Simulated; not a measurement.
# Tl4Pb2Hf2S8, r2SCAN: a self-consistent calculation at fixed positions

Program: an electronic-structure code (development build), plane waves with its own PAW datasets. The cell is a slab in vacuum. It was generated, and needn't be a real material.

## Input

Lengths are in Å, energies in eV and positions fractional. Keys for the starting density, mixing and convergence are left out.

```yaml
crystal:
  lattice:
    - [6.525707, 0.0, 0.0]
    - [2.427923, -8.208612, 0.0]
    - [0.0, 0.0, 24.59459205]
  atoms:
    - { symbol: Tl, position: [0.832495, 0.34625, 0.45170738] }
    - { symbol: Tl, position: [0.886828, 0.121965, 0.60226019] }
    - { symbol: Tl, position: [0.242023, 0.452212, 0.37511075] }
    - { symbol: Tl, position: [0.36833, 0.22322, 0.51644226] }
    - { symbol: Pb, position: [0.797959, 0.850266, 0.44611025] }
    - { symbol: Pb, position: [0.254222, 0.980255, 0.37129956] }
    - { symbol: Hf, position: [0.856528, 0.63706, 0.59732933] }
    - { symbol: Hf, position: [0.355458, 0.729486, 0.51628415] }
    - { symbol: S, position: [0.162226, 0.798969, 0.60700219] }
    - { symbol: S, position: [0.619906, 0.481249, 0.55115209] }
    - { symbol: S, position: [0.103903, 0.602655, 0.50366262] }
    - { symbol: S, position: [0.608664, 0.875053, 0.55452772] }
    - { symbol: S, position: [0.577307, 0.148578, 0.40109452] }
    - { symbol: S, position: [0.147138, 0.375311, 0.62870044] }
    - { symbol: S, position: [0.513464, 0.66095, 0.41835962] }
    - { symbol: S, position: [0.102868, 0.992386, 0.488464] }
kpoints:
  mp_grid: { grid: [3, 3, 1], shift: [0.5, 0.5, 0.0] }
magnetization:
  spin_polarized: false
scf:
  occupations: { method: fermi_dirac }
hamiltonian:
  pseudopotentials: { kind: paw }
  xc: r2scan
basis:
  ecutwfc: 500
```

## Result

- Free energy: -108399.0608 eV per cell, -6774.9413 eV per atom (its zero depends on the PAW datasets)
- Energy extrapolated to zero smearing: -108399.0345 eV per cell
- Valence electrons: 180
- k-points at the start of the run: 5
- Spin: not polarised

Electrons near each atom are the smooth valence density's integral over a sphere (radii in Å: Tl 1.40, Pb 1.40, Hf 1.40, S 1.32). The spheres may overlap, only waves up to 11 Å⁻¹ are summed, and the values aren't ionic charges.

| Atom | Electrons |
|---|---|
| Tl 1 | 11.18 |
| Tl 2 | 11.16 |
| Tl 3 | 11.14 |
| Tl 4 | 11.18 |
| Pb 5 | 11.90 |
| Pb 6 | 11.78 |
| Hf 7 | 23.71 |
| Hf 8 | 24.21 |
| S 9 | 5.32 |
| S 10 | 5.41 |
| S 11 | 5.55 |
| S 12 | 5.46 |
| S 13 | 5.20 |
| S 14 | 5.16 |
| S 15 | 5.29 |
| S 16 | 5.35 |

Long-wave Fourier components of the smooth valence density, as its integral over the cell times exp(-iG·r), in electrons:

| h k l | d, Å | Re | Im |
|---|---|---|---|
| 0 0 1 | 24.595 | -156 | 4.34 |
| 0 0 2 | 12.297 | 95.3 | -9.70 |
| 0 1 0 | 8.209 | -8.91 | 29.4 |
| 0 0 3 | 8.198 | -28.7 | 14.9 |
| 0 1 1 | 7.786 | -1.74 | -36.9 |
| 0 1 -1 | 7.786 | 17.2 | -19.3 |
| 0 1 2 | 6.827 | 11.5 | 37.3 |
| 0 1 -2 | 6.827 | -20.6 | 10.6 |
| 1 0 0 | 6.258 | 6.77 | -8.30 |
| 0 0 4 | 6.149 | -15.6 | -16.7 |
| 1 0 1 | 6.064 | -18.6 | 19.9 |
| 1 0 -1 | 6.064 | 13.6 | -8.63 |
| 1 1 0 | 5.839 | -2.83 | -8.00 |
| 0 1 3 | 5.801 | -17.5 | -29.1 |

This state isn't known to be the ground state.
